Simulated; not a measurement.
# Ga4Cl4, r2SCAN: a self-consistent calculation at fixed positions

Program: an electronic-structure code (development build), plane waves with its own PAW datasets. The cell is a known structure type with other elements put in, then strained and with its atoms displaced. It was generated, and needn't be a real material.

## Input

Lengths are in Å, energies in eV and positions fractional. Keys for the starting density, mixing and convergence are left out.

```yaml
crystal:
  lattice:
    - [3.502814, 5.847896, -0.08817]
    - [3.412451, -5.792955, 0.16238]
    - [2.093701, 0.12854, -5.131541]
  atoms:
    - { symbol: Ga, position: [0.996972, 0.984181, 0.756618] }
    - { symbol: Ga, position: [0.012462, 0.988507, 0.265312] }
    - { symbol: Ga, position: [0.338056, 0.589426, 0.750862] }
    - { symbol: Ga, position: [0.595266, 0.317745, 0.261916] }
    - { symbol: Cl, position: [0.278006, 0.072844, 0.903281] }
    - { symbol: Cl, position: [0.928986, 0.7185, 0.584752] }
    - { symbol: Cl, position: [0.695188, 0.919444, 0.123193] }
    - { symbol: Cl, position: [0.089085, 0.258449, 0.421183] }
kpoints:
  mp_grid: { grid: [3, 3, 4], shift: [0.5, 0.5, 0.5] }
magnetization:
  spin_polarized: false
scf:
  occupations: { method: gaussian, width: 0.2516 }
  lower_state_search: "off"
hamiltonian:
  pseudopotentials: { kind: paw }
  xc: r2scan
basis:
  ecutwfc: 500
```

## Result

- Free energy: -19491.6880 eV per cell, -2436.4610 eV per atom (its zero depends on the PAW datasets)
- Energy extrapolated to zero smearing: -19491.6033 eV per cell
- Valence electrons: 80
- k-points at the start of the run: 18
- Spin: not polarised

Electrons near each atom are the smooth valence density's integral over a sphere (radii in Å: Ga 1.40, Cl 1.28). The spheres may overlap, only waves up to 11 Å⁻¹ are summed, and the values aren't ionic charges.

| Atom | Electrons |
|---|---|
| Ga 1 | 12.90 |
| Ga 2 | 12.94 |
| Ga 3 | 11.54 |
| Ga 4 | 11.56 |
| Cl 5 | 6.40 |
| Cl 6 | 6.49 |
| Cl 7 | 6.24 |
| Cl 8 | 6.50 |

Long-wave Fourier components of the smooth valence density, as the integral over the cell of the density times exp(-iG·r), in electrons:

| h k l | d, Å | Re | Im |
|---|---|---|---|
| 1 -1 0 | 5.816 | 27.3 | -2.83 |
| 0 1 0 | 5.632 | 16.9 | -2.20 |
| 1 0 0 | 5.624 | 14.2 | -4.67 |
| 0 0 1 | 5.150 | -2.40 | -0.49 |
| 1 0 1 | 4.679 | 8.46 | 3.77 |
| 0 1 1 | 4.542 | -10.0 | -4.71 |
| 1 -1 1 | 3.941 | -12.9 | 2.42 |
| 1 -1 -1 | 3.775 | 9.39 | -0.62 |
| 0 1 -1 | 3.334 | 21.3 | 5.52 |
| 1 1 1 | 3.333 | -1.06 | 0.17 |
| 1 -2 0 | 3.323 | 30.6 | -7.70 |
| 2 -1 0 | 3.318 | 31.7 | -3.04 |
| 1 0 -1 | 3.280 | -22.5 | -4.12 |
| 1 1 0 | 3.215 | 25.5 | 9.35 |

This state isn't known to be the ground state.
